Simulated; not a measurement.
# SrCdTl2Br2, a composed functional: a self-consistent calculation at fixed positions

Program: an electronic-structure code (development build), plane waves with its own PAW datasets. The cell is a stack of two films. It was generated, and needn't be a real material.

## Input

Lengths are in Å, energies in eV and positions fractional. Keys for the starting density, mixing and convergence are left out.

```yaml
crystal:
  lattice:
    - [3.964637, -0.025521, -0.056034]
    - [0.025521, -3.947412, 0.11648]
    - [-0.175305, -0.364413, 12.270722]
  atoms:
    - { symbol: Sr, position: [0.828312, 0.116992, 0.272984] }
    - { symbol: Cd, position: [0.254371, 0.617691, 0.080259] }
    - { symbol: Tl, position: [0.469223, 0.706771, 0.450856] }
    - { symbol: Tl, position: [0.456586, 0.683296, 0.723258] }
    - { symbol: Br, position: [0.900477, 0.176143, 0.601228] }
    - { symbol: Br, position: [0.949726, 0.183487, 0.913786] }
kpoints:
  mp_grid: { grid: [5, 5, 2], shift: [0.0, 0.5, 0.5] }
magnetization:
  spin_polarized: false
scf:
  occupations: { method: fermi_dirac }
  lower_state_search: "off"
hamiltonian:
  pseudopotentials: { kind: paw }
  xc:
    exchange: { pbe: { weight: 1.0, kappa: 0.634, mu: 0.1475 } }
    correlation: pbe
basis:
  ecutwfc: 420
```

## Result

- Free energy: -39814.3228 eV per cell, -6635.7205 eV per atom (its zero depends on the PAW datasets)
- Energy extrapolated to zero smearing: -39814.2703 eV per cell
- Valence electrons: 70
- k-points at the start of the run: 25
- Spin: not polarised

Electrons near each atom are the smooth valence density's integral over a sphere (radii in Å: Sr 1.40, Cd 1.40, Tl 1.40, Br 1.40). The spheres may overlap, only waves up to 11 Å⁻¹ are summed, and the values aren't ionic charges.

| Atom | Electrons |
|---|---|
| Sr 1 | 8.02 |
| Cd 2 | 18.58 |
| Tl 3 | 11.25 |
| Tl 4 | 11.17 |
| Br 5 | 6.04 |
| Br 6 | 5.98 |

Long-wave Fourier components of the smooth valence density, as its integral over the cell times exp(-iG·r), in electrons:

| h k l | d, Å | Re | Im |
|---|---|---|---|
| 0 0 1 | 12.251 | 2.13 | -2.80 |
| 0 0 2 | 6.125 | 4.99 | -10.5 |
| 0 0 3 | 4.084 | 3.59 | -16.7 |
| 1 0 0 | 3.963 | -7.20 | -10.7 |
| 0 1 0 | 3.942 | -9.43 | 15.3 |
| 0 1 1 | 3.819 | -7.74 | 0.66 |
| 1 0 -1 | 3.803 | 11.9 | -8.97 |
| 1 0 1 | 3.739 | 6.42 | -17.0 |
| 0 1 -1 | 3.689 | -7.85 | -0.26 |
| 0 1 2 | 3.408 | 0.22 | 15.3 |
| 1 0 -2 | 3.372 | 13.1 | -9.45 |
| 1 0 2 | 3.284 | -11.6 | -10.6 |
| 0 1 -2 | 3.229 | -13.6 | -4.15 |
| 0 0 4 | 3.063 | 1.60 | -2.91 |

This state isn't known to be the ground state.
